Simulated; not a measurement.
# Pd2ZnCd, PBE: a self-consistent calculation at fixed positions

Program: an electronic-structure code (development build), plane waves with its own PAW datasets. The cell is a known structure type with other elements put in, then strained and with its atoms displaced. It was generated, and needn't be a real material.

## Input

Lengths are in Å, energies in eV and positions fractional. Keys for the starting density, mixing and convergence are left out.

```yaml
crystal:
  lattice:
    - [2.929704, 0.000246, -4.7e-05]
    - [0.000246, 2.92615, -0.000883]
    - [-0.000118, -0.002204, 7.313082]
  atoms:
    - { symbol: Pd, position: [0.499403, 0.508974, 0.210121] }
    - { symbol: Pd, position: [0.517845, 0.498928, 0.7659] }
    - { symbol: Zn, position: [0.931141, 0.987457, 0.019269] }
    - { symbol: Cd, position: [0.024333, 0.091601, 0.496861] }
kpoints:
  mp_grid: { grid: [6, 6, 3], shift: [0.5, 0.0, 0.5] }
magnetization:
  spin_polarized: false
scf:
  occupations: { method: fermi_dirac }
  lower_state_search: "off"
hamiltonian:
  pseudopotentials: { kind: paw }
  xc: pbe
basis:
  ecutwfc: 420
```

## Result

- Free energy: -25520.6728 eV per cell, -6380.1682 eV per atom (its zero depends on the PAW datasets)
- Energy extrapolated to zero smearing: -25520.6502 eV per cell
- Valence electrons: 68
- k-points at the start of the run: 54
- Spin: not polarised

Electrons near each atom are the smooth valence density's integral over a sphere (radii in Å: Pd 1.40, Zn 1.40, Cd 1.40). The spheres may overlap, only waves up to 11 Å⁻¹ are summed, and the values aren't ionic charges.

| Atom | Electrons |
|---|---|
| Pd 1 | 17.46 |
| Pd 2 | 17.27 |
| Zn 3 | 11.62 |
| Cd 4 | 18.87 |

Long-wave Fourier components of the smooth valence density, as its integral over the cell times exp(-iG·r), in electrons:

| h k l | d, Å | Re | Im |
|---|---|---|---|
| 0 0 1 | 7.313 | -1.63 | -1.26 |
| 0 0 2 | 3.656 | -0.68 | -5.42 |
| 1 0 0 | 2.930 | -2.16 | 2.74 |
| 0 1 0 | 2.926 | -3.46 | -5.99 |
| 1 0 -1 | 2.720 | -8.06 | 6.68 |
| 1 0 1 | 2.720 | -9.78 | 4.00 |
| 0 1 -1 | 2.717 | -6.95 | 9.04 |
| 0 1 1 | 2.716 | -5.74 | 6.11 |
| 0 0 3 | 2.438 | -13.8 | -5.50 |
| 1 0 -2 | 2.286 | 32.6 | -1.09 |
| 1 0 2 | 2.286 | 33.8 | 1.70 |
| 0 1 -2 | 2.285 | 31.6 | -6.83 |
| 0 1 2 | 2.284 | 32.8 | -4.50 |
| 1 1 0 | 2.071 | 28.4 | -4.43 |

This state isn't known to be the ground state.
